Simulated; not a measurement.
# O6CoReSr2, a composed functional: a self-consistent calculation at fixed positions

Program: an electronic-structure code (development build), plane waves with its own PAW datasets. The cell is a slab in vacuum. It was generated, and needn't be a real material.

## Input

Lengths are in Å, energies in eV and positions fractional. Keys for the starting density, mixing and convergence are left out.

```yaml
crystal:
  lattice:
    - [5.575924, 0.0, 0.0]
    - [-0.060753, 5.615385, 0.0]
    - [0.0, 0.0, 13.641575]
  atoms:
    - { symbol: O, position: [0.404283, 0.633055, 0.081933] }
    - { symbol: O, position: [0.829866, 0.593121, 0.080609] }
    - { symbol: O, position: [0.806107, 0.133379, 0.061651] }
    - { symbol: O, position: [0.37128, 0.178539, 0.074582] }
    - { symbol: Co, position: [0.119483, 0.91242, 0.071632] }
    - { symbol: Re, position: [0.614904, 0.387301, 0.075763] }
    - { symbol: Sr, position: [0.574057, 0.905899, 0.2195] }
    - { symbol: Sr, position: [0.113721, 0.434451, 0.233721] }
    - { symbol: O, position: [0.581791, 0.407889, 0.212873] }
    - { symbol: O, position: [0.073974, 0.899184, 0.20798] }
kpoints:
  mp_grid: { grid: [3, 3, 1], shift: [0.0, 0.5, 0.0] }
magnetization:
  spin_polarized: false
scf:
  occupations: { method: fermi_dirac, width: 0.0641 }
  lower_state_search: "off"
hamiltonian:
  pseudopotentials: { kind: paw }
  xc: { exchange: slater, correlation: lyp }
basis:
  ecutwfc: 420
```

## Result

- Free energy: -25628.4366 eV per cell, -2562.8437 eV per atom (its zero depends on the PAW datasets)
- Energy extrapolated to zero smearing: -25628.3757 eV per cell
- Valence electrons: 88
- k-points at the start of the run: 5
- Spin: not polarised

Electrons near each atom are the smooth valence density's integral over a sphere (radii in Å: O 0.95, Co 1.39, Re 1.40, Sr 1.40). The spheres may overlap, only waves up to 11 Å⁻¹ are summed, and the values aren't ionic charges.

| Atom | Electrons |
|---|---|
| O 1 | 5.69 |
| O 2 | 5.84 |
| O 3 | 5.67 |
| O 4 | 5.73 |
| Co 5 | 16.51 |
| Re 6 | 15.87 |
| Sr 7 | 7.99 |
| Sr 8 | 7.95 |
| O 9 | 5.64 |
| O 10 | 5.51 |

Long-wave Fourier components of the smooth valence density, as its integral over the cell times exp(-iG·r), in electrons:

| h k l | d, Å | Re | Im |
|---|---|---|---|
| 0 0 1 | 13.642 | 54.9 | -54.8 |
| 0 0 2 | 6.821 | 4.99 | -51.8 |
| 0 1 0 | 5.615 | 0.95 | -0.27 |
| 1 0 0 | 5.576 | -2.58 | -0.93 |
| 0 1 1 | 5.193 | 3.56 | -0.14 |
| 0 1 -1 | 5.193 | 1.56 | -1.88 |
| 1 0 1 | 5.161 | -2.94 | 2.34 |
| 1 0 -1 | 5.161 | -0.37 | -1.58 |
| 0 0 3 | 4.547 | -5.03 | -25.9 |
| 0 1 2 | 4.335 | 4.30 | -3.87 |
| 0 1 -2 | 4.335 | 3.09 | -0.85 |
| 1 0 2 | 4.317 | 0.62 | 3.72 |
| 1 0 -2 | 4.317 | 0.76 | -1.08 |
| 1 -1 0 | 3.978 | 4.86 | -22.1 |

This state isn't known to be the ground state.
